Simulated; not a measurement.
# N2SbTe2, a composed functional: a self-consistent calculation at fixed positions

Program: an electronic-structure code (development build), plane waves with its own PAW datasets. The cell is a known structure type with other elements put in, then strained and with its atoms displaced. It was generated, and needn't be a real material.

## Input

Lengths are in Å, energies in eV and positions fractional. Keys for the starting density, mixing and convergence are left out.

```yaml
crystal:
  lattice:
    - [0.000515, 4.190422, -0.144571]
    - [4.162958, 0.000515, 0.010296]
    - [2.064483, 2.33773, -6.867462]
  atoms:
    - { symbol: "N", position: [0.256206, 0.722181, 0.48491] }
    - { symbol: "N", position: [0.754751, 0.263255, 0.491269] }
    - { symbol: Sb, position: [0.002273, 0.002435, 0.004973] }
    - { symbol: Te, position: [0.358215, 0.329383, 0.316166] }
    - { symbol: Te, position: [0.665616, 0.65862, 0.681975] }
kpoints:
  mp_grid: { grid: [5, 5, 3], shift: [0.0, 0.5, 0.0] }
magnetization:
  spin_polarized: false
scf:
  occupations: { method: fermi_dirac }
  lower_state_search: "off"
hamiltonian:
  pseudopotentials: { kind: paw }
  xc: { exchange: r2scan, correlation: pbe }
basis:
  ecutwfc: 500
```

## Result

- Free energy: -21250.1607 eV per cell, -4250.0321 eV per atom (its zero depends on the PAW datasets)
- Energy extrapolated to zero smearing: -21250.1199 eV per cell
- Valence electrons: 57
- k-points at the start of the run: 38
- Spin: not polarised

Electrons near each atom are the smooth valence density's integral over a sphere (radii in Å: N 1.02, Sb 1.40, Te 1.40). The spheres may overlap, only waves up to 11 Å⁻¹ are summed, and the values aren't ionic charges.

| Atom | Electrons |
|---|---|
| N 1 | 4.56 |
| N 2 | 4.54 |
| Sb 3 | 12.82 |
| Te 4 | 13.74 |
| Te 5 | 13.68 |

Long-wave Fourier components of the smooth valence density, as its integral over the cell times exp(-iG·r), in electrons:

| h k l | d, Å | Re | Im |
|---|---|---|---|
| 0 0 1 | 6.788 | -7.49 | -1.16 |
| 1 0 1 | 4.078 | -1.06 | 0.32 |
| 0 1 0 | 3.986 | -1.82 | -0.64 |
| 0 1 1 | 3.974 | -1.07 | -0.94 |
| 1 0 0 | 3.921 | -2.13 | 0.80 |
| 0 0 2 | 3.394 | 3.32 | 0.32 |
| 1 0 2 | 3.185 | 28.6 | -1.86 |
| 0 1 -1 | 3.071 | 28.4 | 0.71 |
| 0 1 2 | 3.056 | 26.1 | 0.03 |
| 1 0 -1 | 2.970 | 26.8 | -1.30 |
| 1 1 1 | 2.951 | 20.3 | -1.66 |
| 1 -1 0 | 2.950 | 20.2 | -1.50 |
| 1 -1 1 | 2.759 | 6.40 | 0.55 |
| 1 1 2 | 2.753 | 7.37 | 0.38 |

This state isn't known to be the ground state.
